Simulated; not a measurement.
# O4Yb2H2, PBE: a self-consistent calculation at fixed positions

Program: an electronic-structure code (development build), plane waves with its own PAW datasets. The cell matches entry 2107102 of the Crystallography Open Database, at 1.017 times its volume per atom.

## Input

Lengths are in Å, energies in eV and positions fractional. Keys for the starting density, mixing and convergence are left out.

```yaml
crystal:
  lattice:
    - [5.903671, 0.0, 0.0]
    - [0.0, 3.600535, 0.0]
    - [-1.419395, 0.0, 4.053147]
  atoms:
    - { symbol: O, position: [0.571, 0.75, 0.755] }
    - { symbol: O, position: [0.429, 0.25, 0.245] }
    - { symbol: Yb, position: [0.1918, 0.75, 0.331] }
    - { symbol: Yb, position: [0.8082, 0.25, 0.669] }
    - { symbol: O, position: [0.058, 0.75, 0.771] }
    - { symbol: O, position: [0.942, 0.25, 0.229] }
    - { symbol: H, position: [0.582, 0.75, 0.988] }
    - { symbol: H, position: [0.418, 0.25, 0.012] }
kpoints:
  mp_grid: { grid: [3, 5, 5], shift: [0.5, 0.5, 0.5] }
magnetization:
  spin_polarized: false
scf:
  occupations: { method: fermi_dirac }
  lower_state_search: "off"
hamiltonian:
  pseudopotentials: { kind: paw }
  xc: pbe
basis:
  ecutwfc: 420
```

## Result

- Free energy: -29899.4666 eV per cell, -3737.4333 eV per atom (its zero depends on the PAW datasets)
- Energy extrapolated to zero smearing: -29899.2276 eV per cell
- Valence electrons: 74
- k-points at the start of the run: 24
- Spin: not polarised

Electrons near each atom are the smooth valence density's integral over a sphere (radii in Å: O 0.95, Yb 1.40, H 0.66). The spheres may overlap, only waves up to 11 Å⁻¹ are summed, and the values aren't ionic charges.

| Atom | Electrons |
|---|---|
| O 1 | 5.86 |
| O 2 | 5.86 |
| Yb 3 | 22.11 |
| Yb 4 | 22.11 |
| O 5 | 5.69 |
| O 6 | 5.69 |
| H 7 | 1.02 |
| H 8 | 1.02 |

Long-wave Fourier components of the smooth valence density, as its integral over the cell times exp(-iG·r), in electrons:

| h k l | d, Å | Re | Im |
|---|---|---|---|
| 1 0 0 | 5.572 | 14.0 | 0.00 |
| 0 0 1 | 4.053 | -15.4 | 0.00 |
| 1 0 -1 | 3.959 | 24.8 | 0.00 |
| 1 1 0 | 3.024 | 29.6 | 0.00 |
| 1 -1 0 | 3.024 | -29.6 | 0.00 |
| 1 0 1 | 2.859 | -32.3 | 0.00 |
| 2 0 0 | 2.786 | -10.9 | 0.00 |
| 2 0 -1 | 2.761 | 18.4 | 0.00 |
| 0 1 1 | 2.692 | 9.71 | 0.00 |
| 0 1 -1 | 2.692 | -9.71 | 0.00 |
| 1 1 -1 | 2.664 | -23.4 | 0.00 |
| 1 -1 -1 | 2.664 | 23.4 | 0.00 |
| 1 1 1 | 2.239 | -4.04 | 0.00 |
| 1 -1 1 | 2.239 | 4.04 | 0.00 |

This state isn't known to be the ground state.
